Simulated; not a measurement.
# DyO6C3H3, PBE: a self-consistent calculation at fixed positions

Program: an electronic-structure code (development build), plane waves with its own PAW datasets. The cell is a slab in vacuum. It was generated, and needn't be a real material.

## Input

Lengths are in Å, energies in eV and positions fractional. Keys for the starting density, mixing and convergence are left out.

```yaml
crystal:
  lattice:
    - [6.286643, 0.0, 0.0]
    - [-2.675131, -5.751022, 0.0]
    - [0.0, 0.0, 19.86894015]
  atoms:
    - { symbol: Dy, position: [0.10784, 0.10187, 0.49166295] }
    - { symbol: O, position: [0.133942, 0.753823, 0.51787643] }
    - { symbol: O, position: [0.761374, 0.154416, 0.51563033] }
    - { symbol: O, position: [0.459052, 0.45566, 0.44156495] }
    - { symbol: O, position: [0.205891, 0.458796, 0.57219661] }
    - { symbol: O, position: [0.468405, 0.216815, 0.56683588] }
    - { symbol: O, position: [0.770838, 0.770994, 0.43349316] }
    - { symbol: C, position: [0.213553, 0.691852, 0.56919346] }
    - { symbol: C, position: [0.671873, 0.219651, 0.56827368] }
    - { symbol: C, position: [0.631356, 0.610484, 0.4692347] }
    - { symbol: H, position: [0.00679, 0.537563, 0.42780339] }
    - { symbol: H, position: [0.560727, 0.039081, 0.42963819] }
    - { symbol: H, position: [0.661471, 0.645689, 0.52540517] }
kpoints:
  mp_grid: { grid: [3, 3, 1], shift: [0.0, 0.0, 0.0] }
magnetization:
  spin_polarized: false
scf:
  occupations: { method: cold, width: 0.0122 }
  lower_state_search: "off"
hamiltonian:
  pseudopotentials: { kind: paw }
  xc: pbe
efield:
  axis: 3
  dipole_correction: true
  amplitude: 0.26
basis:
  ecutwfc: 420
```

## Result

- Free energy: -14797.0366 eV per cell, -1138.2336 eV per atom (its zero depends on the PAW datasets)
- Energy extrapolated to zero smearing: -14797.0351 eV per cell
- Valence electrons: 71
- k-points at the start of the run: 5
- Spin: not polarised

Electrons near each atom are the smooth valence density's integral over a sphere (radii in Å: Dy 1.40, O 0.95, C 1.06, H 0.66). The spheres may overlap, only waves up to 11 Å⁻¹ are summed, and the values aren't ionic charges.

| Atom | Electrons |
|---|---|
| Dy 1 | 17.67 |
| O 2 | 5.85 |
| O 3 | 5.75 |
| O 4 | 5.94 |
| O 5 | 5.58 |
| O 6 | 5.83 |
| O 7 | 5.94 |
| C 8 | 4.49 |
| C 9 | 4.83 |
| C 10 | 5.65 |
| H 11 | 0.43 |
| H 12 | 0.44 |
| H 13 | 0.83 |

Long-wave Fourier components of the smooth valence density, as its integral over the cell times exp(-iG·r), in electrons:

| h k l | d, Å | Re | Im |
|---|---|---|---|
| 0 0 1 | 19.869 | -67.1 | 2.48 |
| 0 0 2 | 9.934 | 56.2 | -4.15 |
| 0 0 3 | 6.623 | -41.1 | 4.51 |
| 0 1 0 | 5.751 | 4.14 | -9.37 |
| 1 0 0 | 5.700 | 5.05 | -8.41 |
| 0 1 1 | 5.524 | -0.68 | 8.61 |
| 0 1 -1 | 5.524 | -9.20 | 9.55 |
| 1 0 1 | 5.479 | -1.09 | 8.00 |
| 1 0 -1 | 5.479 | -10.3 | 8.21 |
| 1 -1 0 | 5.324 | 15.3 | -2.02 |
| 1 -1 1 | 5.143 | -15.1 | -6.28 |
| 1 -1 -1 | 5.143 | -15.0 | 10.3 |
| 0 1 2 | 4.977 | -0.34 | -7.60 |
| 0 1 -2 | 4.977 | 14.6 | -9.02 |

This state isn't known to be the ground state.
